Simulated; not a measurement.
# Cl2B2N2H10, PBE: a self-consistent calculation at fixed positions

Program: an electronic-structure code (development build), plane waves with its own PAW datasets. The cell is a slab in vacuum. It was generated, and needn't be a real material.

## Input

Lengths are in Å, energies in eV and positions fractional. Keys for the starting density, mixing and convergence are left out.

```yaml
crystal:
  lattice:
    - [9.517703, 0.0, 0.0]
    - [0.221858, 4.568512, 0.0]
    - [0.0, 0.0, 12.531764]
  atoms:
    - { symbol: Cl, position: [0.942619, 0.266454, 0.304511] }
    - { symbol: Cl, position: [0.482896, 0.590582, 0.241635] }
    - { symbol: B, position: [0.850675, 0.104089, 0.178917] }
    - { symbol: B, position: [0.304252, 0.784248, 0.249111] }
    - { symbol: "N", position: [0.958375, 0.854419, 0.123437] }
    - { symbol: "N", position: [0.530028, 0.092801, 0.02197] }
    - { symbol: H, position: [0.821588, 0.296325, 0.119271] }
    - { symbol: H, position: [0.220118, 0.624546, 0.263824] }
    - { symbol: H, position: [0.756936, 0.979496, 0.213885] }
    - { symbol: H, position: [0.285093, 0.928096, 0.170952] }
    - { symbol: H, position: [0.911382, 0.769532, 0.05802] }
    - { symbol: H, position: [0.431177, 0.201661, 0.030364] }
    - { symbol: H, position: [0.989265, 0.708718, 0.174975] }
    - { symbol: H, position: [0.602507, 0.247457, 0.021388] }
    - { symbol: H, position: [0.047301, 0.96319, 0.095638] }
    - { symbol: H, position: [0.545509, 0.993275, 0.104029] }
kpoints:
  mp_grid: { grid: [2, 4, 1], shift: [0.5, 0.5, 0.0] }
magnetization:
  spin_polarized: false
scf:
  occupations: { method: fermi_dirac }
  lower_state_search: "off"
hamiltonian:
  pseudopotentials: { kind: paw }
  xc: pbe
basis:
  ecutwfc: 420
```

## Result

- Free energy: -3401.3105 eV per cell, -212.5819 eV per atom (its zero depends on the PAW datasets)
- Energy extrapolated to zero smearing: -3401.3104 eV per cell
- Valence electrons: 40
- k-points at the start of the run: 4
- Spin: not polarised

Electrons near each atom are the smooth valence density's integral over a sphere (radii in Å: Cl 1.28, B 1.15, N 1.02, H 0.66). The spheres may overlap, only waves up to 11 Å⁻¹ are summed, and the values aren't ionic charges.

| Atom | Electrons |
|---|---|
| Cl 1 | 6.24 |
| Cl 2 | 6.21 |
| B 3 | 3.49 |
| B 4 | 3.11 |
| N 5 | 5.57 |
| N 6 | 5.30 |
| H 7 | 0.82 |
| H 8 | 0.84 |
| H 9 | 0.82 |
| H 10 | 0.80 |
| H 11 | 0.94 |
| H 12 | 0.91 |
| H 13 | 1.05 |
| H 14 | 0.97 |
| H 15 | 0.88 |
| H 16 | 0.78 |

Long-wave Fourier components of the smooth valence density, as its integral over the cell times exp(-iG·r), in electrons:

| h k l | d, Å | Re | Im |
|---|---|---|---|
| 0 0 1 | 12.532 | 13.6 | -28.6 |
| 1 0 0 | 9.507 | 0.59 | 4.28 |
| 1 0 1 | 7.574 | -1.54 | -0.63 |
| 1 0 -1 | 7.574 | -5.54 | 6.51 |
| 0 0 2 | 6.266 | -10.0 | -9.80 |
| 1 0 2 | 5.232 | -1.93 | 0.86 |
| 1 0 -2 | 5.232 | -6.63 | 2.78 |
| 2 0 0 | 4.753 | 14.9 | 9.09 |
| 0 1 0 | 4.569 | 5.80 | -0.36 |
| 2 0 1 | 4.444 | 15.6 | -8.23 |
| 2 0 -1 | 4.444 | -2.26 | 8.76 |
| 0 1 1 | 4.292 | 9.73 | -0.13 |
| 0 1 -1 | 4.292 | 6.03 | 1.46 |
| 1 1 0 | 4.198 | 8.29 | 2.08 |

This state isn't known to be the ground state.
